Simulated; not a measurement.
# F2V6, r2SCAN: a self-consistent calculation at fixed positions

Program: an electronic-structure code (development build), plane waves with its own PAW datasets. The cell is a known structure type with other elements put in, at an estimated volume. It was generated, and needn't be a real material.

## Input

Lengths are in Å, energies in eV and positions fractional. Keys for the starting density, mixing and convergence are left out.

```yaml
crystal:
  lattice:
    - [2.63915466, 4.57114959, 0.0]
    - [-2.63915466, 4.57114959, 0.0]
    - [0.0, -3.04742944, 4.87325865]
  atoms:
    - { symbol: F, position: [0.0, 0.0, 0.0] }
    - { symbol: F, position: [0.5, 0.5, 0.5] }
    - { symbol: V, position: [0.59, 0.91, 0.75] }
    - { symbol: V, position: [0.25, 0.59, 0.75] }
    - { symbol: V, position: [0.91, 0.25, 0.75] }
    - { symbol: V, position: [0.41, 0.09, 0.25] }
    - { symbol: V, position: [0.75, 0.41, 0.25] }
    - { symbol: V, position: [0.09, 0.75, 0.25] }
kpoints:
  mp_grid: { grid: [4, 4, 4], shift: [0.0, 0.0, 0.5] }
magnetization:
  spin_polarized: false
scf:
  occupations: { method: gaussian, width: 0.0143 }
  lower_state_search: "off"
hamiltonian:
  pseudopotentials: { kind: paw }
  xc: r2scan
basis:
  ecutwfc: 500
```

## Result

- Free energy: -19115.7874 eV per cell, -2389.4734 eV per atom (its zero depends on the PAW datasets)
- Energy extrapolated to zero smearing: -19115.7865 eV per cell
- Valence electrons: 92
- k-points at the start of the run: 10
- Spin: not polarised

Electrons near each atom are the smooth valence density's integral over a sphere (radii in Å: F 0.96, V 1.40). The spheres may overlap, only waves up to 11 Å⁻¹ are summed, and the values aren't ionic charges.

| Atom | Electrons |
|---|---|
| F 1 | 6.83 |
| F 2 | 6.83 |
| V 3 | 11.97 |
| V 4 | 11.97 |
| V 5 | 11.97 |
| V 6 | 11.97 |
| V 7 | 11.97 |
| V 8 | 11.97 |

Long-wave Fourier components of the smooth valence density, as its integral over the cell times exp(-iG·r), in electrons:

| h k l | d, Å | Re | Im |
|---|---|---|---|
| 0 1 -1 | 3.876 | 12.7 | 0.00 |
| 1 0 -1 | 3.876 | 12.7 | 0.00 |
| 1 1 0 | 3.876 | 12.7 | 0.00 |
| 0 1 1 | 2.855 | 8.85 | 0.00 |
| 1 0 1 | 2.855 | 8.85 | 0.00 |
| 1 1 -2 | 2.855 | 8.85 | 0.00 |
| 1 2 -1 | 2.639 | -12.7 | 0.00 |
| 2 1 -1 | 2.639 | -12.7 | 0.00 |
| 1 -1 0 | 2.639 | -12.7 | 0.00 |
| 0 0 2 | 2.437 | -32.2 | 0.00 |
| 1 2 0 | 2.321 | -34.3 | 0.00 |
| 1 2 -2 | 2.321 | 34.3 | 0.00 |
| 1 -1 1 | 2.321 | -34.3 | 0.00 |
| 1 -1 -1 | 2.321 | 34.3 | 0.00 |

This state isn't known to be the ground state.
